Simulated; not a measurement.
# Zr2I6, revPBE0: a self-consistent calculation at fixed positions

Program: an electronic-structure code (development build), plane waves with its own PAW datasets. The cell matches entry 5910008 of the Crystallography Open Database, at 1.033 times its volume per atom.

## Input

Lengths are in Å, energies in eV and positions fractional. Keys for the starting density, mixing and convergence are left out.

```yaml
crystal:
  lattice:
    - [3.664862, 6.347723, 0.0]
    - [-3.664862, 6.347723, 0.0]
    - [0.0, 0.0, 6.713016]
  atoms:
    - { symbol: Zr, position: [0.0, 0.0, 0.0] }
    - { symbol: Zr, position: [0.0, 0.0, 0.5] }
    - { symbol: I, position: [0.325, 0.675, 0.25] }
    - { symbol: I, position: [0.325, 0.0, 0.75] }
    - { symbol: I, position: [0.0, 0.325, 0.25] }
    - { symbol: I, position: [0.675, 0.325, 0.75] }
    - { symbol: I, position: [0.675, 0.0, 0.25] }
    - { symbol: I, position: [0.0, 0.675, 0.75] }
kpoints:
  mp_grid: { grid: [2, 2, 2], shift: [0, 0, 0] }
magnetization:
  spin_polarized: false
scf:
  occupations: { method: fermi_dirac }
hamiltonian:
  pseudopotentials: { kind: paw }
  xc: revpbe0
basis:
  ecutwfc: 420
```

## Result

The hybrid ran on the mesh above. Its free energy and density were then corrected to a 3×3×3 mesh, by adding the change that a revPBE run showed between the two meshes.

- Free energy: -53516.3374 eV per cell, -6689.5422 eV per atom (its zero depends on the PAW datasets)
- Valence electrons: 126
- k-points at the start of the run: 4
- Spin: not polarised

Electrons near each atom are the smooth valence density's integral over a sphere (radii in Å: Zr 1.40, I 1.40). The spheres may overlap, only waves up to 11 Å⁻¹ are summed, and the values aren't ionic charges.

| Atom | Electrons |
|---|---|
| Zr 1 | 9.85 |
| Zr 2 | 9.85 |
| I 3 | 15.15 |
| I 4 | 15.15 |
| I 5 | 15.15 |
| I 6 | 15.15 |
| I 7 | 15.15 |
| I 8 | 15.15 |

Long-wave Fourier components of the smooth valence density, as its integral over the cell times exp(-iG·r), in electrons:

| h k l | d, Å | Re | Im |
|---|---|---|---|
| 0 1 0 | 6.348 | 22.4 | 0.00 |
| 1 0 0 | 6.348 | 22.4 | 0.00 |
| 1 1 0 | 6.348 | 22.4 | 0.00 |
| 1 2 0 | 3.665 | -20.8 | 0.00 |
| 1 -1 0 | 3.665 | -20.8 | 0.00 |
| 2 1 0 | 3.665 | -20.8 | 0.00 |
| 0 0 2 | 3.357 | -53.7 | 0.00 |
| 1 2 1 | 3.217 | 55.5 | 0.00 |
| 1 2 -1 | 3.217 | -55.5 | 0.00 |
| 1 -1 1 | 3.217 | 55.5 | 0.00 |
| 1 -1 -1 | 3.217 | -55.5 | 0.00 |
| 2 1 1 | 3.217 | -55.5 | 0.00 |
| 2 1 -1 | 3.217 | 55.5 | 0.00 |
| 0 2 0 | 3.174 | 8.60 | 0.00 |

This state isn't known to be the ground state.
